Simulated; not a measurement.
# Li4Cl4O2, PBE: a self-consistent calculation at fixed positions

Program: an electronic-structure code (development build), plane waves with its own PAW datasets. The cell is a known structure type with other elements put in, then strained and with its atoms displaced. It was generated, and needn't be a real material.

## Input

Lengths are in Å, energies in eV and positions fractional. Keys for the starting density, mixing and convergence are left out.

```yaml
crystal:
  lattice:
    - [-3.764563, 4.852553, -0.000321]
    - [3.772367, 0.005749, 4.883246]
    - [3.78667, 4.869759, -0.005326]
  atoms:
    - { symbol: Li, position: [0.495579, 0.996193, 0.530798] }
    - { symbol: Li, position: [0.470755, 0.980321, 0.010758] }
    - { symbol: Li, position: [0.008299, 0.515016, 0.484442] }
    - { symbol: Li, position: [0.506879, 0.47753, 0.507726] }
    - { symbol: Cl, position: [0.376305, 0.665772, 0.92719] }
    - { symbol: Cl, position: [0.951403, 0.873056, 0.302945] }
    - { symbol: Cl, position: [0.663864, 0.348106, 0.081343] }
    - { symbol: Cl, position: [0.068284, 0.130838, 0.678602] }
    - { symbol: O, position: [0.638365, 0.258699, 0.625124] }
    - { symbol: O, position: [0.397489, 0.769612, 0.352058] }
kpoints:
  mp_grid: { grid: [4, 4, 4], shift: [0.5, 0.5, 0.0] }
magnetization:
  spin_polarized: false
scf:
  occupations: { method: gaussian, width: 0.0882 }
  lower_state_search: "off"
hamiltonian:
  pseudopotentials: { kind: paw }
  xc: pbe
basis:
  ecutwfc: 420
```

## Result

- Free energy: -6274.6367 eV per cell, -627.4637 eV per atom (its zero depends on the PAW datasets)
- Energy extrapolated to zero smearing: -6274.5937 eV per cell
- Valence electrons: 52
- k-points at the start of the run: 32
- Spin: not polarised

Electrons near each atom are the smooth valence density's integral over a sphere (radii in Å: Li 1.40, Cl 1.28, O 0.95). The spheres may overlap, only waves up to 11 Å⁻¹ are summed, and the values aren't ionic charges.

| Atom | Electrons |
|---|---|
| Li 1 | 3.26 |
| Li 2 | 3.66 |
| Li 3 | 3.21 |
| Li 4 | 3.24 |
| Cl 5 | 6.12 |
| Cl 6 | 6.05 |
| Cl 7 | 6.02 |
| Cl 8 | 6.05 |
| O 9 | 5.45 |
| O 10 | 5.39 |

Long-wave Fourier components of the smooth valence density, as its integral over the cell times exp(-iG·r), in electrons:

| h k l | d, Å | Re | Im |
|---|---|---|---|
| 0 0 1 | 5.103 | -6.20 | -0.81 |
| 0 1 1 | 5.095 | 7.67 | 1.54 |
| 1 0 0 | 5.083 | -9.07 | 0.60 |
| 1 -1 0 | 5.082 | -6.15 | -0.67 |
| 0 1 0 | 4.886 | 2.02 | 0.36 |
| 1 0 1 | 4.861 | -2.71 | -0.71 |
| 1 -1 -1 | 3.776 | 1.16 | 0.35 |
| 1 -1 1 | 3.448 | -2.63 | 1.51 |
| 1 1 1 | 3.444 | 3.83 | -1.30 |
| 1 0 -1 | 2.989 | -2.28 | -0.19 |
| 0 1 2 | 2.988 | -22.7 | -1.47 |
| 1 -2 -1 | 2.986 | 1.43 | -0.79 |
| 2 -1 0 | 2.975 | 22.0 | -2.38 |
| 0 1 -1 | 2.862 | -9.59 | 1.53 |

This state isn't known to be the ground state.
